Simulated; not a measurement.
# Tm4Pb2Pd4, PBE: a self-consistent calculation at fixed positions

Program: an electronic-structure code (development build), plane waves with its own PAW datasets. The cell matches entry 1532879 of the Crystallography Open Database, at 0.978 times its volume per atom.

## Input

Lengths are in Å, energies in eV and positions fractional. Keys for the starting density, mixing and convergence are left out.

```yaml
crystal:
  lattice:
    - [7.645251, 0.0, 0.0]
    - [0.0, 7.645251, 0.0]
    - [0.0, 0.0, 3.563502]
  atoms:
    - { symbol: Tm, position: [0.1716, 0.6716, 0.5] }
    - { symbol: Tm, position: [0.3284, 0.1716, 0.5] }
    - { symbol: Tm, position: [0.8284, 0.3284, 0.5] }
    - { symbol: Tm, position: [0.6716, 0.8284, 0.5] }
    - { symbol: Pb, position: [0.0, 0.0, 0.0] }
    - { symbol: Pb, position: [0.5, 0.5, 0.0] }
    - { symbol: Pd, position: [0.3706, 0.8706, 0.0] }
    - { symbol: Pd, position: [0.1294, 0.3706, 0.0] }
    - { symbol: Pd, position: [0.6294, 0.1294, 0.0] }
    - { symbol: Pd, position: [0.8706, 0.6294, 0.0] }
kpoints:
  mp_grid: { grid: [3, 3, 5], shift: [0.0, 0.0, 0.5] }
magnetization:
  spin_polarized: false
scf:
  occupations: { method: fermi_dirac }
  lower_state_search: "off"
hamiltonian:
  pseudopotentials: { kind: paw }
  xc: pbe
basis:
  ecutwfc: 420
```

## Result

- Free energy: -103356.7420 eV per cell, -10335.6742 eV per atom (its zero depends on the PAW datasets)
- Energy extrapolated to zero smearing: -103355.9650 eV per cell
- Valence electrons: 192
- k-points at the start of the run: 9
- Spin: not polarised

Electrons near each atom are the smooth valence density's integral over a sphere (radii in Å: Tm 1.40, Pb 1.40, Pd 1.40). The spheres may overlap, only waves up to 11 Å⁻¹ are summed, and the values aren't ionic charges.

| Atom | Electrons |
|---|---|
| Tm 1 | 20.97 |
| Tm 2 | 20.97 |
| Tm 3 | 20.97 |
| Tm 4 | 20.97 |
| Pb 5 | 12.14 |
| Pb 6 | 12.14 |
| Pd 7 | 17.38 |
| Pd 8 | 17.38 |
| Pd 9 | 17.38 |
| Pd 10 | 17.38 |

Long-wave Fourier components of the smooth valence density, as its integral over the cell times exp(-iG·r), in electrons:

| h k l | d, Å | Re | Im |
|---|---|---|---|
| 1 1 0 | 5.406 | -24.9 | 0.00 |
| 1 -1 0 | 5.406 | -24.9 | 0.00 |
| 0 2 0 | 3.823 | -23.8 | 0.00 |
| 2 0 0 | 3.823 | -23.8 | 0.00 |
| 0 0 1 | 3.563 | 1.29 | 0.00 |
| 1 2 0 | 3.419 | -12.4 | 0.00 |
| 1 -2 0 | 3.419 | 12.4 | 0.00 |
| 2 1 0 | 3.419 | 12.4 | 0.00 |
| 2 -1 0 | 3.419 | -12.4 | 0.00 |
| 1 1 1 | 2.975 | 6.99 | 0.00 |
| 1 1 -1 | 2.975 | 6.99 | 0.00 |
| 1 -1 1 | 2.975 | 6.99 | 0.00 |
| 1 -1 -1 | 2.975 | 6.99 | 0.00 |
| 2 2 0 | 2.703 | 31.6 | 0.00 |

This state isn't known to be the ground state.
